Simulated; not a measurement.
# Sn5Sc5Ni10, PBE: a self-consistent calculation at fixed positions

Program: an electronic-structure code (development build), plane waves with its own PAW datasets. The cell is a slab in vacuum. It was generated, and needn't be a real material.

## Input

Lengths are in Å, energies in eV and positions fractional. Keys for the starting density, mixing and convergence are left out.

```yaml
crystal:
  lattice:
    - [4.455991, 0.0, 0.0]
    - [2.266282, -3.846534, 0.0]
    - [0.0, 0.0, 29.484141]
  atoms:
    - { symbol: Sn, position: [0.201052, 0.216205, 0.076344] }
    - { symbol: Sn, position: [0.531104, 0.554441, 0.203725] }
    - { symbol: Sn, position: [0.849755, 0.911662, 0.325994] }
    - { symbol: Sn, position: [0.178277, 0.246928, 0.45058] }
    - { symbol: Sn, position: [0.495351, 0.594745, 0.576375] }
    - { symbol: Sc, position: [0.548318, 0.541827, 0.014575] }
    - { symbol: Sc, position: [0.850987, 0.898162, 0.141428] }
    - { symbol: Sc, position: [0.20375, 0.228632, 0.265514] }
    - { symbol: Sc, position: [0.518294, 0.574241, 0.388972] }
    - { symbol: Sc, position: [0.813692, 0.94737, 0.513295] }
    - { symbol: Ni, position: [0.529491, 0.554299, 0.109262] }
    - { symbol: Ni, position: [0.867973, 0.894698, 0.235114] }
    - { symbol: Ni, position: [0.16882, 0.245217, 0.357309] }
    - { symbol: Ni, position: [0.50404, 0.573861, 0.482798] }
    - { symbol: Ni, position: [0.824167, 0.931808, 0.609079] }
    - { symbol: Ni, position: [0.857569, 0.880091, 0.045072] }
    - { symbol: Ni, position: [0.183163, 0.219226, 0.170842] }
    - { symbol: Ni, position: [0.522354, 0.570195, 0.293999] }
    - { symbol: Ni, position: [0.838327, 0.917309, 0.420845] }
    - { symbol: Ni, position: [0.164442, 0.259218, 0.54337] }
kpoints:
  mp_grid: { grid: [5, 5, 1], shift: [0.0, 0.5, 0.0] }
magnetization:
  spin_polarized: false
scf:
  occupations: { method: fermi_dirac }
  lower_state_search: "off"
hamiltonian:
  pseudopotentials: { kind: paw }
  xc: pbe
basis:
  ecutwfc: 420
```

## Result

- Free energy: -99204.5186 eV per cell, -4960.2259 eV per atom (its zero depends on the PAW datasets)
- Energy extrapolated to zero smearing: -99204.2887 eV per cell
- Valence electrons: 305
- k-points at the start of the run: 13
- Spin: not polarised

Electrons near each atom are the smooth valence density's integral over a sphere (radii in Å: Sn 1.40, Sc 1.40, Ni 1.38). The spheres may overlap, only waves up to 11 Å⁻¹ are summed, and the values aren't ionic charges.

| Atom | Electrons |
|---|---|
| Sn 1 | 12.37 |
| Sn 2 | 12.41 |
| Sn 3 | 12.42 |
| Sn 4 | 12.41 |
| Sn 5 | 12.29 |
| Sc 6 | 9.43 |
| Sc 7 | 9.66 |
| Sc 8 | 9.72 |
| Sc 9 | 9.66 |
| Sc 10 | 9.68 |
| Ni 11 | 17.64 |
| Ni 12 | 17.71 |
| Ni 13 | 17.69 |
| Ni 14 | 17.68 |
| Ni 15 | 17.23 |
| Ni 16 | 17.60 |
| Ni 17 | 17.66 |
| Ni 18 | 17.71 |
| Ni 19 | 17.69 |
| Ni 20 | 17.58 |

Long-wave Fourier components of the smooth valence density, as its integral over the cell times exp(-iG·r), in electrons:

| h k l | d, Å | Re | Im |
|---|---|---|---|
| 0 0 1 | 29.484 | -57.8 | -132 |
| 0 0 2 | 14.742 | 35.7 | -38.8 |
| 0 0 3 | 9.828 | -18.1 | -5.39 |
| 0 0 4 | 7.371 | -0.99 | -37.2 |
| 0 0 5 | 5.897 | 8.36 | -8.52 |
| 0 0 6 | 4.914 | -14.3 | -8.45 |
| 0 0 7 | 4.212 | 3.19 | -22.0 |
| 1 1 0 | 3.873 | 7.75 | 7.93 |
| 0 1 0 | 3.846 | 4.43 | 5.97 |
| 1 1 1 | 3.840 | -3.13 | -3.96 |
| 1 1 -1 | 3.840 | 10.3 | -1.44 |
| 1 0 0 | 3.839 | -0.65 | 14.8 |
| 0 1 1 | 3.814 | -8.10 | 11.2 |
| 0 1 -1 | 3.814 | -2.37 | 2.15 |

This state isn't known to be the ground state.
